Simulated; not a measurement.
# Pb2Ti2O6, r2SCAN +U: a self-consistent calculation at fixed positions

Program: an electronic-structure code (development build), plane waves with its own PAW datasets. The cell matches entry 1011028 of the Crystallography Open Database, at 0.969 times its volume per atom.

## Input

Lengths are in Å, energies in eV and positions fractional. Keys for the starting density, mixing and convergence are left out.

```yaml
crystal:
  lattice:
    - [7.9154, 0.0, 0.0]
    - [0.0, 4.16646868, 0.0]
    - [0.0, 0.0, 3.83402188]
  atoms:
    - { symbol: Pb, position: [0.0, 0.0, 0.0] }
    - { symbol: Pb, position: [0.5, 0.0, 0.0] }
    - { symbol: Ti, position: [0.25, 0.5, 0.5] }
    - { symbol: Ti, position: [0.75, 0.5, 0.5] }
    - { symbol: O, position: [0.25, 0.5, 0.0] }
    - { symbol: O, position: [0.75, 0.5, 0.0] }
    - { symbol: O, position: [0.25, 0.0, 0.5] }
    - { symbol: O, position: [0.75, 0.0, 0.5] }
    - { symbol: O, position: [0.0, 0.5, 0.5] }
    - { symbol: O, position: [0.5, 0.5, 0.5] }
kpoints:
  mp_grid: { grid: [3, 4, 5], shift: [0.5, 0.5, 0.0] }
magnetization:
  spin_polarized: true
scf:
  occupations: { method: fermi_dirac }
hamiltonian:
  pseudopotentials: { kind: paw }
  xc: r2scan
  hubbard:
    projectors: all-electron-ortho-atomic
    sites: [{ species: Ti, l: d, u: 5.57, j: 0.55 }]
basis:
  ecutwfc: 500
```

## Result

- Free energy: -32263.0761 eV per cell, -3226.3076 eV per atom (its zero depends on the PAW datasets)
- Energy extrapolated to zero smearing: -32263.0761 eV per cell
- Valence electrons: 88
- k-points at the start of the run: 12
- Spin: collinear, with every site's spin moment under 0.01 μB

Electrons near each atom are the smooth valence density's integral over a sphere (radii in Å: Pb 1.40, Ti 1.40, O 0.95). The spheres may overlap, only waves up to 11 Å⁻¹ are summed, and the values aren't ionic charges.

| Atom | Electrons |
|---|---|
| Pb 1 | 11.76 |
| Pb 2 | 11.76 |
| Ti 3 | 11.60 |
| Ti 4 | 11.60 |
| O 5 | 5.79 |
| O 6 | 5.79 |
| O 7 | 5.69 |
| O 8 | 5.69 |
| O 9 | 5.75 |
| O 10 | 5.75 |

Long-wave Fourier components of the smooth valence density, as the integral over the cell of the density times exp(-iG·r), in electrons:

| h k l | d, Å | Re | Im |
|---|---|---|---|
| 0 1 0 | 4.167 | -8.56 | 0.00 |
| 2 0 0 | 3.958 | -8.52 | 0.00 |
| 0 0 1 | 3.834 | -8.49 | 0.00 |
| 2 1 0 | 2.869 | 18.9 | 0.00 |
| 2 -1 0 | 2.869 | 18.9 | 0.00 |
| 0 1 1 | 2.821 | 18.6 | 0.00 |
| 0 1 -1 | 2.821 | 18.6 | 0.00 |
| 2 0 1 | 2.754 | 18.1 | 0.00 |
| 2 0 -1 | 2.754 | 18.1 | 0.00 |
| 2 1 1 | 2.297 | 21.5 | 0.00 |
| 2 1 -1 | 2.297 | 21.5 | 0.00 |
| 2 -1 1 | 2.297 | 21.5 | 0.00 |
| 2 -1 -1 | 2.297 | 21.5 | 0.00 |
| 0 2 0 | 2.083 | 38.7 | 0.00 |

This state isn't known to be the ground state.
